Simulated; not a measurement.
# La8O8I8, revPBE: a self-consistent calculation at fixed positions

Program: an electronic-structure code (development build), plane waves with its own PAW datasets. The cell is disordered. It was generated, and needn't be a real material.

## Input

Lengths are in Å, energies in eV and positions fractional. Keys for the starting density, mixing and convergence are left out.

```yaml
crystal:
  lattice:
    - [8.639166, 1.593082, -0.189314]
    - [-0.363011, 9.536754, 0.907012]
    - [-0.368269, 0.379116, 8.578339]
  atoms:
    - { symbol: La, position: [0.676076, 0.364439, 0.344469] }
    - { symbol: La, position: [0.765514, 0.006812, 0.767814] }
    - { symbol: La, position: [0.566185, 0.367206, 0.895941] }
    - { symbol: La, position: [0.278535, 0.552871, 0.384197] }
    - { symbol: La, position: [0.490068, 0.79386, 0.598619] }
    - { symbol: La, position: [0.164241, 0.322051, 0.74056] }
    - { symbol: La, position: [0.931402, 0.572291, 0.095413] }
    - { symbol: La, position: [0.955112, 0.169324, 0.090758] }
    - { symbol: O, position: [0.232546, 0.853622, 0.246087] }
    - { symbol: O, position: [0.127969, 0.010578, 0.618303] }
    - { symbol: O, position: [0.140312, 0.061863, 0.384746] }
    - { symbol: O, position: [0.034084, 0.68195, 0.791397] }
    - { symbol: O, position: [0.048871, 0.27371, 0.381412] }
    - { symbol: O, position: [0.896707, 0.236798, 0.599503] }
    - { symbol: O, position: [0.232798, 0.647705, 0.69141] }
    - { symbol: O, position: [0.780001, 0.848374, 0.159609] }
    - { symbol: I, position: [0.436117, 0.157482, 0.528928] }
    - { symbol: I, position: [0.33566, 0.040264, 0.001292] }
    - { symbol: I, position: [0.032321, 0.836496, 0.459651] }
    - { symbol: I, position: [0.513753, 0.786078, 0.203841] }
    - { symbol: I, position: [0.280541, 0.311541, 0.134365] }
    - { symbol: I, position: [0.10272, 0.855324, 0.976375] }
    - { symbol: I, position: [0.611969, 0.072107, 0.1881] }
    - { symbol: I, position: [0.825257, 0.548869, 0.714507] }
kpoints:
  mp_grid: { grid: [2, 2, 2], shift: [0.0, 0.5, 0.0] }
magnetization:
  spin_polarized: false
scf:
  occupations: { method: fermi_dirac }
  lower_state_search: "off"
hamiltonian:
  pseudopotentials: { kind: paw }
  xc: revpbe
basis:
  ecutwfc: 420
```

## Result

- Free energy: -114746.8179 eV per cell, -4781.1174 eV per atom (its zero depends on the PAW datasets)
- Energy extrapolated to zero smearing: -114746.4013 eV per cell
- Valence electrons: 272
- k-points at the start of the run: 4
- Spin: not polarised

Electrons near each atom are the smooth valence density's integral over a sphere (radii in Å: La 1.40, O 0.95, I 1.40). The spheres may overlap, only waves up to 11 Å⁻¹ are summed, and the values aren't ionic charges.

| Atom | Electrons |
|---|---|
| La 1 | 8.13 |
| La 2 | 8.10 |
| La 3 | 8.16 |
| La 4 | 8.15 |
| La 5 | 8.10 |
| La 6 | 8.10 |
| La 7 | 8.11 |
| La 8 | 8.13 |
| O 9 | 5.40 |
| O 10 | 5.28 |
| O 11 | 5.26 |
| O 12 | 5.36 |
| O 13 | 5.30 |
| O 14 | 5.36 |
| O 15 | 5.34 |
| O 16 | 5.40 |
| I 17 | 15.09 |
| I 18 | 15.21 |
| I 19 | 14.88 |
| I 20 | 15.04 |
| I 21 | 15.14 |
| I 22 | 15.04 |
| I 23 | 15.15 |
| I 24 | 15.06 |

Long-wave Fourier components of the smooth valence density, as the integral over the cell of the density times exp(-iG·r), in electrons:

| h k l | d, Å | Re | Im |
|---|---|---|---|
| 0 1 0 | 9.384 | 33.0 | -2.62 |
| 1 0 0 | 8.673 | 7.61 | -26.1 |
| 0 0 1 | 8.485 | 6.68 | -19.7 |
| 1 1 0 | 6.909 | -12.8 | 3.65 |
| 0 1 1 | 6.821 | 5.33 | -21.4 |
| 1 0 -1 | 6.313 | 5.57 | -24.8 |
| 1 -1 0 | 5.939 | -9.01 | -32.7 |
| 0 1 -1 | 5.872 | 12.6 | 20.4 |
| 1 0 1 | 5.845 | -12.1 | 22.6 |
| 1 1 1 | 5.490 | -12.3 | 3.86 |
| 1 -1 -1 | 5.242 | -21.0 | -5.22 |
| 1 1 -1 | 5.234 | -14.5 | -0.55 |
| 0 2 0 | 4.692 | -14.3 | 6.74 |
| 1 -1 1 | 4.560 | 20.9 | -7.32 |

This state isn't known to be the ground state.
